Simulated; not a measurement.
# F6TlCs3, r2SCAN: a self-consistent calculation at fixed positions

Program: an electronic-structure code (development build), plane waves with its own PAW datasets. The cell matches entry 1529658 of the Crystallography Open Database, at 1.043 times its volume per atom.

## Input

Lengths are in Å, energies in eV and positions fractional. Keys for the starting density, mixing and convergence are left out.

```yaml
crystal:
  lattice:
    - [0.0, 6.886187, 0.0]
    - [6.886187, 0.0, 0.0]
    - [3.443093, 3.443093, -4.88828]
  atoms:
    - { symbol: F, position: [0.0, 0.29, 0.0] }
    - { symbol: F, position: [0.29, 0.0, 0.0] }
    - { symbol: F, position: [0.0, 0.71, 0.0] }
    - { symbol: F, position: [0.71, 0.0, 0.0] }
    - { symbol: Tl, position: [0.0, 0.0, 0.0] }
    - { symbol: F, position: [0.21, 0.21, 0.58] }
    - { symbol: F, position: [0.79, 0.79, 0.42] }
    - { symbol: Cs, position: [0.5, 0.5, 0.0] }
    - { symbol: Cs, position: [0.75, 0.25, 0.5] }
    - { symbol: Cs, position: [0.25, 0.75, 0.5] }
kpoints:
  mp_grid: { grid: [3, 3, 4], shift: [0.5, 0.5, 0.0] }
magnetization:
  spin_polarized: false
scf:
  occupations: { method: fermi_dirac }
  lower_state_search: "off"
hamiltonian:
  pseudopotentials: { kind: paw }
  xc: r2scan
basis:
  ecutwfc: 500
```

## Result

- Free energy: -33382.0026 eV per cell, -3338.2003 eV per atom (its zero depends on the PAW datasets)
- Energy extrapolated to zero smearing: -33382.0026 eV per cell
- Valence electrons: 82
- k-points at the start of the run: 14
- Spin: not polarised

Electrons near each atom are the smooth valence density's integral over a sphere (radii in Å: F 0.96, Tl 1.40, Cs 1.40). The spheres may overlap, only waves up to 11 Å⁻¹ are summed, and the values aren't ionic charges.

| Atom | Electrons |
|---|---|
| F 1 | 6.77 |
| F 2 | 6.77 |
| F 3 | 6.77 |
| F 4 | 6.77 |
| Tl 5 | 11.94 |
| F 6 | 6.75 |
| F 7 | 6.75 |
| Cs 8 | 6.68 |
| Cs 9 | 6.70 |
| Cs 10 | 6.70 |

Long-wave Fourier components of the smooth valence density, as its integral over the cell times exp(-iG·r), in electrons:

| h k l | d, Å | Re | Im |
|---|---|---|---|
| 0 1 1 | 5.630 | 17.5 | 0.00 |
| 0 1 0 | 5.630 | 17.5 | 0.00 |
| 1 0 0 | 5.630 | 17.5 | 0.00 |
| 1 0 1 | 5.630 | 17.5 | 0.00 |
| 0 0 1 | 4.888 | 18.8 | 0.00 |
| 1 1 1 | 4.869 | 10.5 | 0.00 |
| 1 -1 0 | 4.869 | 10.5 | 0.00 |
| 1 1 0 | 3.450 | 2.92 | 0.00 |
| 1 -1 1 | 3.450 | 2.92 | 0.00 |
| 1 -1 -1 | 3.450 | 2.92 | 0.00 |
| 1 1 2 | 3.450 | 2.92 | 0.00 |
| 0 2 1 | 3.443 | 32.8 | 0.00 |
| 2 0 1 | 3.443 | 32.8 | 0.00 |
| 0 1 2 | 2.946 | 4.62 | 0.00 |

This state isn't known to be the ground state.
